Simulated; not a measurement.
# Rh2BaB2Ca4Cl4, a composed functional: a self-consistent calculation at fixed positions

Program: an electronic-structure code (development build), plane waves with its own PAW datasets. The cell is a stack of two films. It was generated, and needn't be a real material.

## Input

Lengths are in Å, energies in eV and positions fractional. Keys for the starting density, mixing and convergence are left out.

```yaml
crystal:
  lattice:
    - [3.860767, -0.00677, -0.002855]
    - [-0.00677, 3.872741, 0.006355]
    - [-0.014501, 0.032281, 19.826086]
  atoms:
    - { symbol: Rh, position: [0.95739, 0.31196, 0.085142] }
    - { symbol: Rh, position: [0.481424, 0.810178, 0.083692] }
    - { symbol: Ba, position: [0.511291, 0.392089, 0.234619] }
    - { symbol: B, position: [0.545161, 0.269907, 0.056283] }
    - { symbol: B, position: [0.996628, 0.821178, 0.131612] }
    - { symbol: Ca, position: [0.283011, 0.70986, 0.532275] }
    - { symbol: Ca, position: [0.288998, 0.796444, 0.858659] }
    - { symbol: Ca, position: [0.798192, 0.190355, 0.43093] }
    - { symbol: Ca, position: [0.771735, 0.250176, 0.762977] }
    - { symbol: Cl, position: [0.3003, 0.730572, 0.356015] }
    - { symbol: Cl, position: [0.229083, 0.629254, 0.72224] }
    - { symbol: Cl, position: [0.811552, 0.216879, 0.570154] }
    - { symbol: Cl, position: [0.747655, 0.197348, 0.925418] }
kpoints:
  mp_grid: { grid: [5, 5, 1], shift: [0.0, 0.5, 0.0] }
magnetization:
  spin_polarized: false
scf:
  occupations: { method: methfessel_paxton, width: 0.0285 }
  lower_state_search: "off"
hamiltonian:
  pseudopotentials: { kind: paw }
  xc:
    exchange: { pbe: { weight: 1.0, kappa: 1.015, mu: 0.1735 } }
    correlation: pbe
basis:
  ecutwfc: 420
```

## Result

- Free energy: -30470.3409 eV per cell, -2343.8724 eV per atom (its zero depends on the PAW datasets)
- Energy extrapolated to zero smearing: -30470.3407 eV per cell
- Valence electrons: 118
- k-points at the start of the run: 13
- Spin: not polarised

Electrons near each atom are the smooth valence density's integral over a sphere (radii in Å: Rh 1.40, Ba 1.40, B 1.15, Ca 1.40, Cl 1.28). The spheres may overlap, only waves up to 11 Å⁻¹ are summed, and the values aren't ionic charges.

| Atom | Electrons |
|---|---|
| Rh 1 | 16.93 |
| Rh 2 | 16.78 |
| Ba 3 | 7.41 |
| B 4 | 3.89 |
| B 5 | 2.86 |
| Ca 6 | 8.53 |
| Ca 7 | 8.51 |
| Ca 8 | 8.50 |
| Ca 9 | 8.65 |
| Cl 10 | 6.24 |
| Cl 11 | 6.31 |
| Cl 12 | 6.28 |
| Cl 13 | 6.19 |

Long-wave Fourier components of the smooth valence density, as its integral over the cell times exp(-iG·r), in electrons:

| h k l | d, Å | Re | Im |
|---|---|---|---|
| 0 0 1 | 19.826 | 17.7 | -7.20 |
| 0 0 2 | 9.913 | 13.0 | -16.3 |
| 0 0 3 | 6.609 | -14.8 | -30.9 |
| 0 0 4 | 4.957 | -9.64 | -26.1 |
| 0 0 5 | 3.965 | -23.8 | -2.43 |
| 0 1 0 | 3.873 | -2.02 | -4.13 |
| 1 0 0 | 3.861 | -4.44 | 2.73 |
| 0 1 1 | 3.803 | 1.54 | 0.65 |
| 0 1 -1 | 3.799 | 2.36 | -3.11 |
| 1 0 -1 | 3.791 | -4.42 | -2.09 |
| 1 0 1 | 3.788 | -2.46 | 8.23 |
| 0 1 2 | 3.611 | 6.07 | 4.77 |
| 0 1 -2 | 3.603 | 8.59 | -6.11 |
| 1 0 -2 | 3.599 | 0.79 | 6.14 |

This state isn't known to be the ground state.
